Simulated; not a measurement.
# Tl4O2, PBE: a self-consistent calculation at fixed positions

Program: an electronic-structure code (development build), plane waves with its own PAW datasets. The cell is strained, with displaced atoms. It was generated, and needn't be a real material.

## Input

Lengths are in Å, energies in eV and positions fractional. Keys for the starting density, mixing and convergence are left out.

```yaml
crystal:
  lattice:
    - [1.851029, 2.871091, 5.9e-05]
    - [-1.673282, 2.768469, 0.080663]
    - [-0.348408, -1.712662, 13.141461]
  atoms:
    - { symbol: Tl, position: [0.289761, 0.285399, 0.874487] }
    - { symbol: Tl, position: [0.735433, 0.677345, 0.15073] }
    - { symbol: Tl, position: [0.085573, 0.082255, 0.358193] }
    - { symbol: Tl, position: [0.796136, 0.904882, 0.636786] }
    - { symbol: O, position: [0.332151, 0.460618, 0.244689] }
    - { symbol: O, position: [0.623301, 0.527743, 0.753679] }
kpoints:
  mp_grid: { grid: [6, 6, 2], shift: [0.5, 0.5, 0.5] }
magnetization:
  spin_polarized: false
scf:
  occupations: { method: fermi_dirac }
  lower_state_search: "off"
hamiltonian:
  pseudopotentials: { kind: paw }
  xc: pbe
basis:
  ecutwfc: 420
```

## Result

- Free energy: -46908.6693 eV per cell, -7818.1115 eV per atom (its zero depends on the PAW datasets)
- Energy extrapolated to zero smearing: -46908.6662 eV per cell
- Valence electrons: 64
- k-points at the start of the run: 36
- Spin: not polarised

Electrons near each atom are the smooth valence density's integral over a sphere (radii in Å: Tl 1.40, O 0.95). The spheres may overlap, only waves up to 11 Å⁻¹ are summed, and the values aren't ionic charges.

| Atom | Electrons |
|---|---|
| Tl 1 | 11.24 |
| Tl 2 | 11.42 |
| Tl 3 | 11.31 |
| Tl 4 | 11.28 |
| O 5 | 5.66 |
| O 6 | 5.56 |

Long-wave Fourier components of the smooth valence density, as its integral over the cell times exp(-iG·r), in electrons:

| h k l | d, Å | Re | Im |
|---|---|---|---|
| 0 0 1 | 13.154 | 0.44 | -1.51 |
| 0 0 2 | 6.577 | -18.8 | 0.29 |
| 0 0 3 | 4.385 | -0.26 | 4.46 |
| 0 0 4 | 3.288 | -18.4 | 3.70 |
| 1 0 0 | 3.054 | 0.17 | 2.58 |
| 1 0 -1 | 3.043 | -2.43 | 1.90 |
| 1 0 1 | 2.910 | -11.1 | -7.46 |
| 0 1 0 | 2.907 | -1.68 | -0.36 |
| 1 0 -2 | 2.884 | -17.8 | -4.15 |
| 0 1 -1 | 2.851 | -12.2 | -2.36 |
| 0 1 1 | 2.826 | -7.81 | -0.52 |
| 1 1 -1 | 2.802 | -1.78 | 1.82 |
| 1 1 0 | 2.798 | -6.30 | 0.74 |
| 1 1 -2 | 2.687 | -7.82 | -3.69 |

This state isn't known to be the ground state.
